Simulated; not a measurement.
# Sc4B8, a composed functional: a self-consistent calculation at fixed positions

Program: an electronic-structure code (development build), plane waves with its own PAW datasets. The cell is a known structure type with other elements put in, at an estimated volume. It was generated, and needn't be a real material.

## Input

Lengths are in Å, energies in eV and positions fractional. Keys for the starting density, mixing and convergence are left out.

```yaml
crystal:
  lattice:
    - [4.471062, 0.0, 0.0]
    - [-2.235531, 3.872056, 0.0]
    - [0.0, 0.0, 7.351518]
  atoms:
    - { symbol: Sc, position: [0.3333, 0.6667, 0.063] }
    - { symbol: Sc, position: [0.6666, 0.3333, 0.563] }
    - { symbol: Sc, position: [0.3333, 0.6667, 0.437] }
    - { symbol: Sc, position: [0.6667, 0.3334, 0.937] }
    - { symbol: B, position: [0.833, 0.666, 0.25] }
    - { symbol: B, position: [0.167, 0.833, 0.75] }
    - { symbol: B, position: [0.334, 0.167, 0.25] }
    - { symbol: B, position: [0.167, 0.334, 0.75] }
    - { symbol: B, position: [0.833, 0.167, 0.25] }
    - { symbol: B, position: [0.666, 0.833, 0.75] }
    - { symbol: B, position: [0.0, 0.0, 0.0] }
    - { symbol: B, position: [0.0, 0.0, 0.5] }
kpoints:
  mp_grid: { grid: [5, 5, 3], shift: [0.0, 0.0, 0.5] }
magnetization:
  spin_polarized: false
scf:
  occupations: { method: fermi_dirac }
  lower_state_search: "off"
hamiltonian:
  pseudopotentials: { kind: paw }
  xc:
    exchange: { pbe: { weight: 1.0, kappa: 0.639, mu: 0.2522 } }
    correlation: pbe
basis:
  ecutwfc: 420
```

## Result

- Free energy: -9817.7235 eV per cell, -818.1436 eV per atom (its zero depends on the PAW datasets)
- Energy extrapolated to zero smearing: -9817.6484 eV per cell
- Valence electrons: 68
- k-points at the start of the run: 24
- Spin: not polarised

Electrons near each atom are the smooth valence density's integral over a sphere (radii in Å: Sc 1.40, B 1.15). The spheres may overlap, only waves up to 11 Å⁻¹ are summed, and the values aren't ionic charges.

| Atom | Electrons |
|---|---|
| Sc 1 | 9.98 |
| Sc 2 | 9.98 |
| Sc 3 | 9.98 |
| Sc 4 | 9.98 |
| B 5 | 2.63 |
| B 6 | 2.63 |
| B 7 | 2.63 |
| B 8 | 2.63 |
| B 9 | 2.63 |
| B 10 | 2.63 |
| B 11 | 2.61 |
| B 12 | 2.61 |

Long-wave Fourier components of the smooth valence density, as its integral over the cell times exp(-iG·r), in electrons:

| h k l | d, Å | Re | Im |
|---|---|---|---|
| 0 1 0 | 3.872 | -9.91 | 0.00 |
| 1 0 0 | 3.872 | -9.91 | 0.00 |
| 1 -1 0 | 3.872 | -9.91 | 0.00 |
| 0 0 2 | 3.676 | 13.9 | 0.00 |
| 0 1 1 | 3.426 | 6.64 | 0.00 |
| 0 1 -1 | 3.426 | -6.65 | 0.00 |
| 1 0 1 | 3.426 | -6.64 | 0.00 |
| 1 0 -1 | 3.426 | 6.65 | 0.00 |
| 1 -1 1 | 3.426 | 6.65 | 0.00 |
| 1 -1 -1 | 3.426 | -6.65 | 0.00 |
| 0 1 2 | 2.666 | -6.83 | 0.00 |
| 0 1 -2 | 2.666 | -6.82 | 0.00 |
| 1 0 2 | 2.666 | -6.83 | 0.00 |
| 1 0 -2 | 2.666 | -6.82 | 0.00 |

This state isn't known to be the ground state.
